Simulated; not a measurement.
# Sb2Te4Sn, PBE: a self-consistent calculation at fixed positions

Program: an electronic-structure code (development build), plane waves with its own PAW datasets. The cell is a crystal's, with a point defect. It was generated, and needn't be a real material.

## Input

Lengths are in Å, energies in eV and positions fractional. Keys for the starting density, mixing and convergence are left out.

```yaml
crystal:
  lattice:
    - [4.401416, -0.037019, 0.031756]
    - [-2.232767, 3.679763, -0.017643]
    - [-2.108978, 1.232354, 13.970902]
  atoms:
    - { symbol: Sb, position: [0.445636, 0.58786, 0.300015] }
    - { symbol: Sb, position: [0.543844, 0.399679, 0.705109] }
    - { symbol: Te, position: [0.132119, 0.851718, 0.436714] }
    - { symbol: Te, position: [0.877563, 0.153517, 0.567914] }
    - { symbol: Te, position: [0.999781, 0.98597, 0.002137] }
    - { symbol: Te, position: [0.289041, 0.765982, 0.851551] }
    - { symbol: Sn, position: [0.703005, 0.274537, 0.152596] }
kpoints:
  mp_grid: { grid: [5, 5, 2], shift: [0.0, 0.0, 0.5] }
magnetization:
  spin_polarized: false
scf:
  occupations: { method: fermi_dirac }
  lower_state_search: "off"
hamiltonian:
  pseudopotentials: { kind: paw }
  xc: pbe
basis:
  ecutwfc: 420
```

## Result

- Free energy: -46912.7476 eV per cell, -6701.8211 eV per atom (its zero depends on the PAW datasets)
- Energy extrapolated to zero smearing: -46912.6911 eV per cell
- Valence electrons: 108
- k-points at the start of the run: 25
- Spin: not polarised

Electrons near each atom are the smooth valence density's integral over a sphere (radii in Å: Sb 1.40, Te 1.40, Sn 1.40). The spheres may overlap, only waves up to 11 Å⁻¹ are summed, and the values aren't ionic charges.

| Atom | Electrons |
|---|---|
| Sb 1 | 12.95 |
| Sb 2 | 12.91 |
| Te 3 | 13.98 |
| Te 4 | 14.04 |
| Te 5 | 13.96 |
| Te 6 | 13.96 |
| Sn 7 | 12.03 |

Long-wave Fourier components of the smooth valence density, as its integral over the cell times exp(-iG·r), in electrons:

| h k l | d, Å | Re | Im |
|---|---|---|---|
| 0 0 1 | 13.986 | -4.39 | 1.72 |
| 0 0 2 | 6.993 | 3.20 | 1.76 |
| 0 0 3 | 4.662 | 0.34 | 0.34 |
| 1 -1 -1 | 3.781 | -2.73 | -0.70 |
| 1 -1 0 | 3.748 | 0.48 | -3.50 |
| 1 0 0 | 3.733 | 1.25 | -2.65 |
| 1 0 -1 | 3.678 | -4.10 | -0.42 |
| 0 1 0 | 3.647 | 6.21 | 1.61 |
| 0 1 1 | 3.606 | 5.58 | 4.44 |
| 1 -1 -2 | 3.559 | 2.34 | 2.25 |
| 1 0 1 | 3.539 | 3.17 | -0.19 |
| 0 0 4 | 3.497 | 0.43 | -1.11 |
| 1 -1 1 | 3.479 | 1.37 | -4.24 |
| 0 1 -1 | 3.457 | 2.27 | -0.12 |

This state isn't known to be the ground state.
